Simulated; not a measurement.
# SO2Nd2, PBE with spin-orbit coupling: a self-consistent calculation at fixed positions

Program: an electronic-structure code (development build), plane waves with its own PAW datasets. The cell is a known structure type with other elements put in, then strained and with its atoms displaced. It was generated, and needn't be a real material.

## Input

Lengths are in Å, energies in eV and positions fractional. Keys for the starting density, mixing and convergence are left out.

```yaml
crystal:
  lattice:
    - [-0.019056, 3.987704, -0.090441]
    - [4.044737, -0.019056, 0.002912]
    - [2.008227, 2.127599, -6.400461]
  atoms:
    - { symbol: S, position: [0.974093, 0.009465, 0.99797] }
    - { symbol: O, position: [0.264648, 0.778791, 0.462298] }
    - { symbol: O, position: [0.779932, 0.267368, 0.487531] }
    - { symbol: Nd, position: [0.32285, 0.360951, 0.312328], spin: 3, spin_axis: [0.28536, 0.30233, -0.90949] }
    - { symbol: Nd, position: [0.649699, 0.679604, 0.667494], spin: 3, spin_axis: [0.28536, 0.30233, -0.90949] }
kpoints:
  mp_grid: { grid: [5, 5, 3], shift: [0.0, 0.5, 0.5] }
magnetization:
  noncollinear: true
  spin_orbit: true
scf:
  occupations: { method: fermi_dirac, width: 0.0411 }
hamiltonian:
  pseudopotentials: { kind: paw_fr }
  xc: pbe
basis:
  ecutwfc: 420
```

## Result

- Free energy: -16722.2812 eV per cell, -3344.4562 eV per atom (its zero depends on the PAW datasets)
- Energy extrapolated to zero smearing: -16722.2798 eV per cell
- Valence electrons: 46
- k-points at the start of the run: 75
- Spin: spinor wavefunctions
- Total spin moment of the cell: about (5.7, -0.1, 0.3) μB

Electrons near each atom are the smooth valence density's integral over a sphere (radii in Å: S 1.32, O 0.95, Nd 1.40). The spheres may overlap, only waves up to 11 Å⁻¹ are summed, and the values aren't ionic charges. The spin moments are the program's own, under a smooth weight round each atom that overlaps its neighbours', so an atom can show some of a neighbour's spin and they needn't add up to the total.

| Atom | Electrons | Spin moment (x, y, z), μB |
|---|---|---|
| S 1 | 5.16 | -0.06, 0.00, 0.00 |
| O 2 | 5.73 | 0.07, 0.00, 0.00 |
| O 3 | 5.76 | 0.09, 0.00, 0.00 |
| Nd 4 | 11.71 | 2.66, -0.03, 0.11 |
| Nd 5 | 11.52 | 2.78, -0.09, 0.17 |

Long-wave Fourier components of the smooth valence density, as the integral over the cell of the density times exp(-iG·r), in electrons:

| h k l | d, Å | Re | Im |
|---|---|---|---|
| 0 0 1 | 6.352 | -16.1 | -2.39 |
| 0 1 0 | 3.855 | -4.87 | 0.87 |
| 0 1 1 | 3.853 | -4.50 | 0.40 |
| 1 0 1 | 3.852 | -6.62 | -0.69 |
| 1 0 0 | 3.754 | -4.39 | -0.22 |
| 0 0 2 | 3.176 | 3.23 | 1.89 |
| 1 0 2 | 2.970 | 17.1 | 3.55 |
| 0 1 -1 | 2.926 | 14.0 | -2.30 |
| 0 1 2 | 2.923 | 14.2 | -0.25 |
| 1 -1 0 | 2.852 | 5.55 | 3.08 |
| 1 0 -1 | 2.838 | 14.8 | 0.53 |
| 1 1 1 | 2.825 | 5.81 | 1.64 |
| 1 -1 1 | 2.635 | 5.53 | 0.52 |
| 1 1 2 | 2.612 | 5.22 | 0.09 |

This state isn't known to be the ground state. An open f shell has many self-consistent states, and a run often ends in a higher one.
